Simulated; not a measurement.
# NiAgF3, a composed functional: a self-consistent calculation at fixed positions

Program: an electronic-structure code (development build), plane waves with its own PAW datasets. The cell is a known structure type with other elements put in, at an estimated volume. It was generated, and needn't be a real material.

## Input

Lengths are in Å, energies in eV and positions fractional. Keys for the starting density, mixing and convergence are left out.

```yaml
crystal:
  lattice:
    - [3.769152, 0.0, 0.0]
    - [0.0, 3.769152, 0.0]
    - [0.0, 0.0, 3.769152]
  atoms:
    - { symbol: Ni, position: [0.5, 0.5, 0.5], spin: 2.0 }
    - { symbol: Ag, position: [0.0, 0.0, 0.0], spin: 0.0 }
    - { symbol: F, position: [0.5, 0.5, 0.0], spin: 0.0 }
    - { symbol: F, position: [0.0, 0.5, 0.5], spin: 0.0 }
    - { symbol: F, position: [0.5, 0.0, 0.5], spin: 0.0 }
kpoints:
  mp_grid: { grid: [5, 5, 5], shift: [0, 0, 0] }
magnetization:
  spin_polarized: true
scf:
  occupations: { method: fermi_dirac }
hamiltonian:
  pseudopotentials: { kind: paw }
  xc:
    exchange: pbe
    correlation: pbe
    exx: { coeff: 0.449, omega: 0.139 }
basis:
  ecutwfc: 420
```

## Result

- Free energy: -15859.1536 eV per cell, -3171.8307 eV per atom (its zero depends on the PAW datasets)
- Energy extrapolated to zero smearing: -15859.1536 eV per cell
- Valence electrons: 58
- k-points at the start of the run: 10
- Spin: collinear
- Total spin moment of the cell: about 2.0 μB

Electrons near each atom are the smooth valence density's integral over a sphere (radii in Å: Ni 1.38, Ag 1.40, F 0.96). The spheres may overlap, only waves up to 11 Å⁻¹ are summed, and the values aren't ionic charges. The spin moments are the program's own, from other spheres that don't overlap.

| Atom | Electrons | Spin moment, μB |
|---|---|---|
| Ni 1 | 18.61 | 1.78 |
| Ag 2 | 17.78 | 0.00 |
| F 3 | 6.85 | 0.06 |
| F 4 | 6.85 | 0.06 |
| F 5 | 6.85 | 0.06 |

Long-wave Fourier components of the smooth valence density, as its integral over the cell times exp(-iG·r), in electrons:

| h k l | d, Å | Re | Im |
|---|---|---|---|
| 0 0 1 | 3.769 | -6.23 | 0.00 |
| 0 1 0 | 3.769 | -6.23 | 0.00 |
| 1 0 0 | 3.769 | -6.23 | 0.00 |
| 0 1 1 | 2.665 | 19.2 | 0.00 |
| 0 1 -1 | 2.665 | 19.2 | 0.00 |
| 1 0 1 | 2.665 | 19.2 | 0.00 |
| 1 0 -1 | 2.665 | 19.2 | 0.00 |
| 1 1 0 | 2.665 | 19.2 | 0.00 |
| 1 -1 0 | 2.665 | 19.2 | 0.00 |
| 1 1 1 | 2.176 | 11.5 | 0.00 |
| 1 1 -1 | 2.176 | 11.5 | 0.00 |
| 1 -1 1 | 2.176 | 11.5 | 0.00 |
| 1 -1 -1 | 2.176 | 11.5 | 0.00 |
| 0 0 2 | 1.885 | 29.2 | 0.00 |

This state isn't known to be the ground state.
